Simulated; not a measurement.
# Ag2MoSi2, PBEsol with spin-orbit coupling: a self-consistent calculation at fixed positions

Program: an electronic-structure code (development build), plane waves with its own PAW datasets. The cell is a known structure type with other elements put in, at an estimated volume. It was generated, and needn't be a real material.

## Input

Lengths are in Å, energies in eV and positions fractional. Keys for the starting density, mixing and convergence are left out.

```yaml
crystal:
  lattice:
    - [0.0, 3.886776, 0.0]
    - [3.886776, 0.0, 0.0]
    - [1.943388, 1.943388, -5.191688]
  atoms:
    - { symbol: Ag, position: [0.75, 0.25, 0.5] }
    - { symbol: Ag, position: [0.25, 0.75, 0.5] }
    - { symbol: Mo, position: [0.0, 0.0, 0.0], spin: 2, spin_axis: [0.33083, 0.33083, -0.8838] }
    - { symbol: Si, position: [0.378, 0.378, 0.244] }
    - { symbol: Si, position: [0.622, 0.622, 0.756] }
kpoints:
  mp_grid: { grid: [5, 5, 4], shift: [0.0, 0.0, 0.5] }
magnetization:
  noncollinear: true
  spin_orbit: true
scf:
  occupations: { method: fermi_dirac }
hamiltonian:
  pseudopotentials: { kind: paw_fr }
  xc: pbesol
basis:
  ecutwfc: 420
```

## Result

- Free energy: -21187.0672 eV per cell, -4237.4134 eV per atom (its zero depends on the PAW datasets)
- Energy extrapolated to zero smearing: -21187.0075 eV per cell
- Valence electrons: 60
- k-points at the start of the run: 30
- Spin: spinor wavefunctions
- Total spin moment of the cell: about (0.0, 0.0, -1.1) μB

Electrons near each atom are the smooth valence density's integral over a sphere (radii in Å: Ag 1.40, Mo 1.40, Si 1.40). The spheres may overlap, only waves up to 11 Å⁻¹ are summed, and the values aren't ionic charges. The spin moments are the program's own, under a smooth weight round each atom that overlaps its neighbours', so an atom can show some of a neighbour's spin and they needn't add up to the total.

| Atom | Electrons | Spin moment (x, y, z), μB |
|---|---|---|
| Ag 1 | 18.69 | 0.00, 0.00, 0.00 |
| Ag 2 | 18.69 | 0.00, 0.00, 0.00 |
| Mo 3 | 12.27 | 0.02, 0.02, -0.78 |
| Si 4 | 3.82 | 0.00, 0.00, 0.00 |
| Si 5 | 3.82 | 0.00, 0.00, 0.00 |

Long-wave Fourier components of the smooth valence density, as its integral over the cell times exp(-iG·r), in electrons:

| h k l | d, Å | Re | Im |
|---|---|---|---|
| 0 0 1 | 5.192 | -21.2 | 0.00 |
| 0 1 0 | 3.640 | 6.76 | 0.00 |
| 0 1 1 | 3.640 | 6.76 | 0.00 |
| 1 0 0 | 3.640 | 6.76 | 0.00 |
| 1 0 1 | 3.640 | 6.76 | 0.00 |
| 1 1 1 | 2.748 | -15.0 | 0.00 |
| 1 -1 0 | 2.748 | -15.0 | 0.00 |
| 0 0 2 | 2.596 | 27.5 | 0.00 |
| 0 1 2 | 2.585 | 7.28 | 0.00 |
| 0 1 -1 | 2.585 | 7.28 | 0.00 |
| 1 0 2 | 2.585 | 7.28 | 0.00 |
| 1 0 -1 | 2.585 | 7.28 | 0.00 |
| 1 1 0 | 2.429 | 26.8 | 0.00 |
| 1 1 2 | 2.429 | 26.8 | 0.00 |

This state isn't known to be the ground state.
